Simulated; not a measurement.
# O6W2, r2SCAN: a self-consistent calculation at fixed positions

Program: an electronic-structure code (development build), plane waves with its own PAW datasets. The cell is strained, with displaced atoms. It was generated, and needn't be a real material.

## Input

Lengths are in Å, energies in eV and positions fractional. Keys for the starting density, mixing and convergence are left out.

```yaml
crystal:
  lattice:
    - [5.27422102, -0.16062245, 0.07357416]
    - [-0.16062245, 5.41702941, 0.1445606]
    - [0.04957453, 0.09740544, 3.785036]
  atoms:
    - { symbol: O, position: [0.25221424, 0.24876189, 0.47920686] }
    - { symbol: O, position: [0.75050869, 0.74664377, 0.52958781] }
    - { symbol: W, position: [0.24721066, 0.25049601, 0.92695009], spin: 1.0 }
    - { symbol: W, position: [0.75283256, 0.74805733, 0.07572114], spin: 1.0 }
    - { symbol: O, position: [0.00037636, 0.00127512, 0.00256137] }
    - { symbol: O, position: [0.5000491, 0.00422629, 0.99739567] }
    - { symbol: O, position: [0.50463919, 0.49777608, 0.997444] }
    - { symbol: O, position: [0.00031688, 0.500488, 0.99814709] }
kpoints:
  mp_grid: { grid: [4, 4, 5], shift: [0.5, 0.5, 0.5] }
magnetization:
  spin_polarized: true
scf:
  occupations: { method: fermi_dirac }
hamiltonian:
  pseudopotentials: { kind: paw }
  xc: r2scan
basis:
  ecutwfc: 500
```

## Result

- Free energy: -24208.1347 eV per cell, -3026.0168 eV per atom (its zero depends on the PAW datasets)
- Energy extrapolated to zero smearing: -24208.1346 eV per cell
- Valence electrons: 64
- k-points at the start of the run: 40
- Spin: collinear, with every site's spin moment under 0.01 μB

Electrons near each atom are the smooth valence density's integral over a sphere (radii in Å: O 0.95, W 1.40). The spheres may overlap, only waves up to 11 Å⁻¹ are summed, and the values aren't ionic charges.

| Atom | Electrons |
|---|---|
| O 1 | 5.93 |
| O 2 | 5.91 |
| W 3 | 13.84 |
| W 4 | 13.71 |
| O 5 | 5.94 |
| O 6 | 5.75 |
| O 7 | 5.88 |
| O 8 | 5.77 |

Long-wave Fourier components of the smooth valence density, as the integral over the cell of the density times exp(-iG·r), in electrons:

| h k l | d, Å | Re | Im |
|---|---|---|---|
| 0 1 0 | 5.404 | -0.24 | -0.26 |
| 1 0 0 | 5.266 | 0.29 | 0.14 |
| 1 -1 0 | 3.892 | 27.8 | -0.66 |
| 0 0 1 | 3.780 | 25.8 | 0.29 |
| 1 1 0 | 3.661 | -26.9 | -0.10 |
| 0 1 1 | 3.179 | 5.32 | -0.35 |
| 1 0 1 | 3.114 | 5.53 | -0.07 |
| 1 0 -1 | 3.029 | -4.83 | 0.25 |
| 0 1 -1 | 3.022 | -5.14 | -0.11 |
| 1 -1 -1 | 2.735 | 3.14 | -0.16 |
| 1 1 1 | 2.708 | -2.76 | -0.24 |
| 0 2 0 | 2.702 | -4.11 | -0.56 |
| 1 -1 1 | 2.689 | 2.77 | -0.12 |
| 2 0 0 | 2.633 | -3.92 | -0.13 |

This state isn't known to be the ground state.
